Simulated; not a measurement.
# C2O6Li4, a composed functional: a self-consistent calculation at fixed positions

Program: an electronic-structure code (development build), plane waves with its own PAW datasets. The cell matches entry 1531432 of the Crystallography Open Database, at 0.998 times its volume per atom.

## Input

Lengths are in Å, energies in eV and positions fractional. Keys for the starting density, mixing and convergence are left out.

```yaml
crystal:
  lattice:
    - [4.45426895, 0.0, 0.0]
    - [-2.22713447, 3.85750804, 0.0]
    - [0.0, 0.0, 5.12248924]
  atoms:
    - { symbol: C, position: [0.0, 0.0, 0.25] }
    - { symbol: C, position: [0.0, 0.0, 0.75] }
    - { symbol: O, position: [0.2911, 0.0, 0.25] }
    - { symbol: O, position: [0.2911, 0.2911, 0.75] }
    - { symbol: O, position: [0.0, 0.2911, 0.25] }
    - { symbol: O, position: [0.7089, 0.0, 0.75] }
    - { symbol: O, position: [0.7089, 0.7089, 0.25] }
    - { symbol: O, position: [0.0, 0.7089, 0.75] }
    - { symbol: Li, position: [0.3333, 0.6667, 0.0] }
    - { symbol: Li, position: [0.6666, 0.3333, 0.5] }
    - { symbol: Li, position: [0.6667, 0.3333, 0.0] }
    - { symbol: Li, position: [0.3334, 0.6667, 0.5] }
kpoints:
  mp_grid: { grid: [5, 5, 4], shift: [0.0, 0.0, 0.5] }
magnetization:
  spin_polarized: false
scf:
  occupations: { method: fermi_dirac }
  lower_state_search: "off"
hamiltonian:
  pseudopotentials: { kind: paw }
  xc: { exchange: b88, correlation: pbe }
basis:
  ecutwfc: 420
```

## Result

- Free energy: -4741.7362 eV per cell, -395.1447 eV per atom (its zero depends on the PAW datasets)
- Energy extrapolated to zero smearing: -4741.7362 eV per cell
- Valence electrons: 56
- k-points at the start of the run: 30
- Spin: not polarised

Electrons near each atom are the smooth valence density's integral over a sphere (radii in Å: C 1.06, O 0.95, Li 1.40). The spheres may overlap, only waves up to 11 Å⁻¹ are summed, and the values aren't ionic charges.

| Atom | Electrons |
|---|---|
| C 1 | 5.88 |
| C 2 | 5.88 |
| O 3 | 6.01 |
| O 4 | 6.01 |
| O 5 | 6.01 |
| O 6 | 6.01 |
| O 7 | 6.01 |
| O 8 | 6.01 |
| Li 9 | 3.71 |
| Li 10 | 3.71 |
| Li 11 | 3.71 |
| Li 12 | 3.71 |

Long-wave Fourier components of the smooth valence density, as its integral over the cell times exp(-iG·r), in electrons:

| h k l | d, Å | Re | Im |
|---|---|---|---|
| 1 0 0 | 3.857 | 5.67 | 0.00 |
| 1 -1 0 | 3.857 | 5.67 | 0.00 |
| 0 1 0 | 3.857 | 5.67 | 0.00 |
| 0 0 2 | 2.561 | -20.6 | 0.00 |
| 2 -1 0 | 2.227 | -0.60 | 0.00 |
| 1 1 0 | 2.227 | -0.60 | 0.00 |
| 1 -2 0 | 2.227 | -0.60 | 0.00 |
| 1 0 2 | 2.134 | -8.82 | 0.00 |
| 1 0 -2 | 2.134 | -8.82 | 0.00 |
| 1 -1 2 | 2.134 | -8.82 | 0.00 |
| 1 -1 -2 | 2.134 | -8.82 | 0.00 |
| 0 1 2 | 2.134 | -8.82 | 0.00 |
| 0 1 -2 | 2.134 | -8.82 | 0.00 |
| 2 -1 1 | 2.042 | 15.3 | 0.00 |

This state isn't known to be the ground state.
